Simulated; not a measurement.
# TbO4ClBi2, r2SCAN +U: a self-consistent calculation at fixed positions

Program: an electronic-structure code (development build), plane waves with its own PAW datasets. The cell is a known structure type with other elements put in, then strained and with its atoms displaced. It was generated, and needn't be a real material.

## Input

Lengths are in Å, energies in eV and positions fractional. Keys for the starting density, mixing and convergence are left out.

```yaml
crystal:
  lattice:
    - [3.844323, 0.029035, 0.019457]
    - [0.029035, 4.037295, 0.00165]
    - [0.045918, 0.003895, 8.481786]
  atoms:
    - { symbol: Tb, position: [0.985883, 0.004425, 0.000759], spin: 4.5 }
    - { symbol: O, position: [0.503957, 0.006973, 0.843383] }
    - { symbol: O, position: [0.991353, 0.50271, 0.838373] }
    - { symbol: O, position: [0.516304, 0.006095, 0.157903] }
    - { symbol: O, position: [0.010825, 0.501577, 0.155178] }
    - { symbol: Cl, position: [0.99346, 0.002815, 0.505831] }
    - { symbol: Bi, position: [0.517331, 0.512975, 0.72729] }
    - { symbol: Bi, position: [0.51513, 0.513791, 0.25882] }
kpoints:
  mp_grid: { grid: [5, 5, 2], shift: [0.0, 0.5, 0.0] }
magnetization:
  spin_polarized: true
scf:
  occupations: { method: fermi_dirac }
hamiltonian:
  pseudopotentials: { kind: paw }
  xc: r2scan
  hubbard:
    projectors: all-electron-ortho-atomic
    sites:
      - { species: Tb, l: f, u_eff: 3.31 }
      - { species: O, l: p, u_eff: 0.0 }
    v: [{ species: [Tb, O], l: [f, p], v: 0.59, r_cut: 2.679 }]
basis:
  ecutwfc: 500
```

## Result

- Free energy: -38143.1287 eV per cell, -4767.8911 eV per atom (its zero depends on the PAW datasets)
- Energy extrapolated to zero smearing: -38143.1286 eV per cell
- Valence electrons: 80
- k-points at the start of the run: 26
- Spin: collinear
- Total spin moment of the cell: about 6.0 μB

Electrons near each atom are the smooth valence density's integral over a sphere (radii in Å: Tb 1.40, O 0.95, Cl 1.28, Bi 1.40). The spheres may overlap, only waves up to 11 Å⁻¹ are summed, and the values aren't ionic charges. The spin moments are the program's own, from other spheres that don't overlap.

| Atom | Electrons | Spin moment, μB |
|---|---|---|
| Tb 1 | 16.80 | 5.89 |
| O 2 | 5.76 | 0.00 |
| O 3 | 5.79 | -0.01 |
| O 4 | 5.79 | 0.00 |
| O 5 | 5.81 | -0.01 |
| Cl 6 | 6.20 | 0.00 |
| Bi 7 | 12.80 | 0.00 |
| Bi 8 | 12.87 | 0.00 |

Long-wave Fourier components of the smooth valence density, as its integral over the cell times exp(-iG·r), in electrons:

| h k l | d, Å | Re | Im |
|---|---|---|---|
| 0 0 1 | 8.481 | 21.0 | 0.17 |
| 0 0 2 | 4.241 | -9.47 | -2.38 |
| 0 1 0 | 4.037 | -1.11 | 0.91 |
| 1 0 0 | 3.844 | -1.05 | 3.92 |
| 0 1 1 | 3.646 | 10.8 | -0.55 |
| 0 1 -1 | 3.644 | 10.7 | -0.64 |
| 1 0 1 | 3.515 | 10.1 | 1.39 |
| 1 0 -1 | 3.487 | 10.6 | 0.77 |
| 0 1 2 | 2.925 | 29.8 | -0.41 |
| 0 1 -2 | 2.923 | 29.6 | -2.63 |
| 1 0 2 | 2.863 | 28.7 | 0.16 |
| 1 0 -2 | 2.833 | 28.5 | -1.27 |
| 0 0 3 | 2.827 | -5.00 | 0.37 |
| 1 1 0 | 2.804 | 11.0 | -0.84 |

This state isn't known to be the ground state. An open f shell has many self-consistent states, and a run often ends in a higher one.
